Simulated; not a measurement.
# PdSm, HSE06: a self-consistent calculation at fixed positions

Program: an electronic-structure code (development build), plane waves with its own PAW datasets. The cell is a known structure type with other elements put in, at an estimated volume. It was generated, and needn't be a real material.

## Input

Lengths are in Å, energies in eV and positions fractional. Keys for the starting density, mixing and convergence are left out.

```yaml
crystal:
  lattice:
    - [3.579253, 0.0, 0.0]
    - [0.0, 3.579253, 0.0]
    - [0.0, 0.0, 3.579253]
  atoms:
    - { symbol: Pd, position: [0.0, 0.0, 0.0] }
    - { symbol: Sm, position: [0.5, 0.5, 0.5] }
kpoints:
  mp_grid: { grid: [3, 3, 3], shift: [0, 0, 0] }
magnetization:
  spin_polarized: false
scf:
  occupations: { method: fermi_dirac, width: 0.0799 }
hamiltonian:
  pseudopotentials: { kind: paw }
  xc: hse06
basis:
  ecutwfc: 420
```

## Result

The hybrid ran on the mesh above. Its free energy and density were then corrected to a 5×5×5 mesh, by adding the change that a PBE run showed between the two meshes.

- Free energy: -15217.8242 eV per cell, -7608.9121 eV per atom (its zero depends on the PAW datasets)
- Valence electrons: 34
- Spin: not polarised

Electrons near each atom are the smooth valence density's integral over a sphere (radii in Å: Pd 1.40, Sm 1.40). The spheres may overlap, only waves up to 11 Å⁻¹ are summed, and the values aren't ionic charges.

| Atom | Electrons |
|---|---|
| Pd 1 | 17.32 |
| Sm 2 | 13.78 |

Long-wave Fourier components of the smooth valence density, as the integral over the cell of the density times exp(-iG·r), in electrons:

| h k l | d, Å | Re | Im |
|---|---|---|---|
| 0 0 1 | 3.579 | 3.10 | 0.00 |
| 0 1 0 | 3.579 | 3.10 | 0.00 |
| 1 0 0 | 3.579 | 3.10 | 0.00 |
| 0 1 1 | 2.531 | 17.3 | 0.00 |
| 0 1 -1 | 2.531 | 17.3 | 0.00 |
| 1 0 1 | 2.531 | 17.3 | 0.00 |
| 1 0 -1 | 2.531 | 17.3 | 0.00 |
| 1 1 0 | 2.531 | 17.3 | 0.00 |
| 1 -1 0 | 2.531 | 17.3 | 0.00 |
| 1 1 1 | 2.067 | 2.17 | 0.00 |
| 1 1 -1 | 2.067 | 2.17 | 0.00 |
| 1 -1 1 | 2.067 | 2.14 | 0.00 |
| 1 -1 -1 | 2.067 | 2.17 | 0.00 |
| 0 0 2 | 1.790 | 10.3 | 0.00 |

A later search on this cell and these settings reached a lower state, so the state above isn't the ground state. Spin polarisation was switched off, and a magnetic state may lie much lower.
